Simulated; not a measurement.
# Hf2Si2Se2, PBE: a self-consistent calculation at fixed positions

Program: an electronic-structure code (development build), plane waves with its own PAW datasets. The cell matches entry 1538433 of the Crystallography Open Database, at 0.976 times its volume per atom.

## Input

Lengths are in Å, energies in eV and positions fractional. Keys for the starting density, mixing and convergence are left out.

```yaml
crystal:
  lattice:
    - [3.600401, 0.0, 0.0]
    - [0.0, 3.600401, 0.0]
    - [0.0, 0.0, 8.252158]
  atoms:
    - { symbol: Hf, position: [0.0, 0.5, 0.259] }
    - { symbol: Hf, position: [0.5, 0.0, 0.741] }
    - { symbol: Si, position: [0.0, 0.0, 0.0] }
    - { symbol: Si, position: [0.5, 0.5, 0.0] }
    - { symbol: Se, position: [0.0, 0.5, 0.615] }
    - { symbol: Se, position: [0.5, 0.0, 0.385] }
kpoints:
  mp_grid: { grid: [5, 5, 2], shift: [0.5, 0.5, 0.5] }
magnetization:
  spin_polarized: false
scf:
  occupations: { method: fermi_dirac }
  lower_state_search: "off"
hamiltonian:
  pseudopotentials: { kind: paw }
  xc: pbe
basis:
  ecutwfc: 420
```

## Result

- Free energy: -43658.3847 eV per cell, -7276.3975 eV per atom (its zero depends on the PAW datasets)
- Energy extrapolated to zero smearing: -43658.3606 eV per cell
- Valence electrons: 92
- k-points at the start of the run: 6
- Spin: not polarised

Electrons near each atom are the smooth valence density's integral over a sphere (radii in Å: Hf 1.40, Si 1.40, Se 1.40). The spheres may overlap, only waves up to 11 Å⁻¹ are summed, and the values aren't ionic charges.

| Atom | Electrons |
|---|---|
| Hf 1 | 24.01 |
| Hf 2 | 24.01 |
| Si 3 | 3.58 |
| Si 4 | 3.58 |
| Se 5 | 15.24 |
| Se 6 | 15.24 |

Long-wave Fourier components of the smooth valence density, as its integral over the cell times exp(-iG·r), in electrons:

| h k l | d, Å | Re | Im |
|---|---|---|---|
| 0 0 1 | 8.252 | -18.5 | 0.00 |
| 0 0 2 | 4.126 | -33.5 | 0.00 |
| 0 1 1 | 3.300 | 0.00 | 21.5 |
| 0 1 -1 | 3.300 | 0.00 | -21.5 |
| 1 0 1 | 3.300 | 0.00 | -21.5 |
| 1 0 -1 | 3.300 | 0.00 | 21.5 |
| 0 0 3 | 2.751 | 18.5 | 0.00 |
| 0 1 2 | 2.713 | 0.00 | 16.6 |
| 0 1 -2 | 2.713 | 0.00 | -16.6 |
| 1 0 2 | 2.713 | 0.00 | -16.6 |
| 1 0 -2 | 2.713 | 0.00 | 16.6 |
| 1 1 0 | 2.546 | -48.9 | 0.00 |
| 1 -1 0 | 2.546 | -48.9 | 0.00 |
| 1 1 1 | 2.433 | 16.6 | 0.00 |

This state isn't known to be the ground state.
